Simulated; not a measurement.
# NbRu, PBE: a self-consistent calculation at fixed positions

Program: an electronic-structure code (development build), plane waves with its own PAW datasets. The cell matches entry 1538200 of the Crystallography Open Database, at 0.976 times its volume per atom.

## Input

Lengths are in Å, energies in eV and positions fractional. Keys for the starting density, mixing and convergence are left out.

```yaml
crystal:
  lattice:
    - [2.976221, 0.0, 0.0]
    - [0.0, 2.976221, 0.0]
    - [0.0, 0.0, 3.353209]
  atoms:
    - { symbol: Nb, position: [0.0, 0.0, 0.0] }
    - { symbol: Ru, position: [0.5, 0.5, 0.5] }
kpoints:
  mp_grid: { grid: [6, 6, 5], shift: [0.5, 0.5, 0.0] }
magnetization:
  spin_polarized: false
scf:
  occupations: { method: fermi_dirac }
  lower_state_search: "off"
hamiltonian:
  pseudopotentials: { kind: paw }
  xc: pbe
basis:
  ecutwfc: 420
```

## Result

- Free energy: -10431.2419 eV per cell, -5215.6210 eV per atom (its zero depends on the PAW datasets)
- Energy extrapolated to zero smearing: -10431.2032 eV per cell
- Valence electrons: 29
- k-points at the start of the run: 18
- Spin: not polarised

Electrons near each atom are the smooth valence density's integral over a sphere (radii in Å: Nb 1.40, Ru 1.40). The spheres may overlap, only waves up to 11 Å⁻¹ are summed, and the values aren't ionic charges.

| Atom | Electrons |
|---|---|
| Nb 1 | 11.66 |
| Ru 2 | 15.51 |

Long-wave Fourier components of the smooth valence density, as its integral over the cell times exp(-iG·r), in electrons:

| h k l | d, Å | Re | Im |
|---|---|---|---|
| 0 0 1 | 3.353 | -3.02 | 0.00 |
| 0 1 0 | 2.976 | -2.87 | 0.00 |
| 1 0 0 | 2.976 | -2.87 | 0.00 |
| 0 1 1 | 2.226 | 11.3 | 0.00 |
| 0 1 -1 | 2.226 | 11.3 | 0.00 |
| 1 0 1 | 2.226 | 11.3 | 0.00 |
| 1 0 -1 | 2.226 | 11.3 | 0.00 |
| 1 1 0 | 2.104 | 10.3 | 0.00 |
| 1 -1 0 | 2.104 | 10.3 | 0.00 |
| 1 1 1 | 1.782 | -1.72 | 0.00 |
| 1 1 -1 | 1.782 | -1.72 | 0.00 |
| 1 -1 1 | 1.782 | -1.72 | 0.00 |
| 1 -1 -1 | 1.782 | -1.72 | 0.00 |
| 0 0 2 | 1.677 | 6.52 | 0.00 |

This state isn't known to be the ground state.
